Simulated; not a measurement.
# Br4F12, PBE: a self-consistent calculation at fixed positions

Program: an electronic-structure code (development build), plane waves with its own PAW datasets. The cell is a known structure type with other elements put in, then strained and with its atoms displaced. It was generated, and needn't be a real material.

## Input

Lengths are in Å, energies in eV and positions fractional. Keys for the starting density, mixing and convergence are left out.

```yaml
crystal:
  lattice:
    - [9.11043, 0.002917, 0.142076]
    - [0.002014, 6.32815, 0.003697]
    - [0.07281, 0.002744, 4.62199]
  atoms:
    - { symbol: Br, position: [0.172443, 0.269554, 0.374222] }
    - { symbol: Br, position: [0.353569, 0.761496, 0.871979] }
    - { symbol: Br, position: [0.662423, 0.22772, 0.125105] }
    - { symbol: Br, position: [0.835056, 0.745084, 0.600302] }
    - { symbol: F, position: [0.046181, 0.258583, 0.096841] }
    - { symbol: F, position: [0.452074, 0.752681, 0.578747] }
    - { symbol: F, position: [0.55253, 0.254297, 0.406971] }
    - { symbol: F, position: [0.969032, 0.73836, 0.914357] }
    - { symbol: F, position: [0.138287, 0.553397, 0.368072] }
    - { symbol: F, position: [0.321072, 0.453482, 0.873516] }
    - { symbol: F, position: [0.65562, 0.959522, 0.114958] }
    - { symbol: F, position: [0.846511, 0.046866, 0.623393] }
    - { symbol: F, position: [0.845413, 0.500671, 0.610043] }
    - { symbol: F, position: [0.657919, 0.537363, 0.132926] }
    - { symbol: F, position: [0.343365, 0.036315, 0.860544] }
    - { symbol: F, position: [0.141342, 0.974933, 0.358481] }
kpoints:
  mp_grid: { grid: [2, 3, 4], shift: [0.5, 0.5, 0.0] }
magnetization:
  spin_polarized: false
scf:
  occupations: { method: fermi_dirac, width: 0.0366 }
  lower_state_search: "off"
hamiltonian:
  pseudopotentials: { kind: paw }
  xc: pbe
basis:
  ecutwfc: 420
```

## Result

- Free energy: -20810.5815 eV per cell, -1300.6613 eV per atom (its zero depends on the PAW datasets)
- Energy extrapolated to zero smearing: -20810.5815 eV per cell
- Valence electrons: 112
- k-points at the start of the run: 12
- Spin: not polarised

Electrons near each atom are the smooth valence density's integral over a sphere (radii in Å: Br 1.40, F 0.96). The spheres may overlap, only waves up to 11 Å⁻¹ are summed, and the values aren't ionic charges.

| Atom | Electrons |
|---|---|
| Br 1 | 6.81 |
| Br 2 | 7.55 |
| Br 3 | 7.60 |
| Br 4 | 7.56 |
| F 5 | 6.67 |
| F 6 | 6.81 |
| F 7 | 6.79 |
| F 8 | 6.57 |
| F 9 | 6.67 |
| F 10 | 6.64 |
| F 11 | 6.76 |
| F 12 | 6.66 |
| F 13 | 6.89 |
| F 14 | 6.65 |
| F 15 | 6.73 |
| F 16 | 6.65 |

Long-wave Fourier components of the smooth valence density, as its integral over the cell times exp(-iG·r), in electrons:

| h k l | d, Å | Re | Im |
|---|---|---|---|
| 1 0 0 | 9.107 | 1.69 | -0.01 |
| 0 1 0 | 6.328 | -0.54 | 1.23 |
| 1 1 0 | 5.198 | -3.52 | 1.18 |
| 1 -1 0 | 5.195 | -1.11 | -0.38 |
| 0 0 1 | 4.620 | -0.67 | -1.90 |
| 2 0 0 | 4.553 | -4.63 | -2.42 |
| 1 0 1 | 4.173 | -3.86 | -3.07 |
| 1 0 -1 | 4.069 | -7.17 | -0.53 |
| 0 1 1 | 3.734 | -13.5 | -0.24 |
| 0 1 -1 | 3.729 | 15.2 | -2.04 |
| 2 1 0 | 3.697 | -14.2 | 2.96 |
| 2 -1 0 | 3.695 | 15.6 | -1.36 |
| 1 1 1 | 3.486 | -4.52 | -0.73 |
| 1 -1 1 | 3.482 | 2.03 | 1.12 |

This state isn't known to be the ground state.
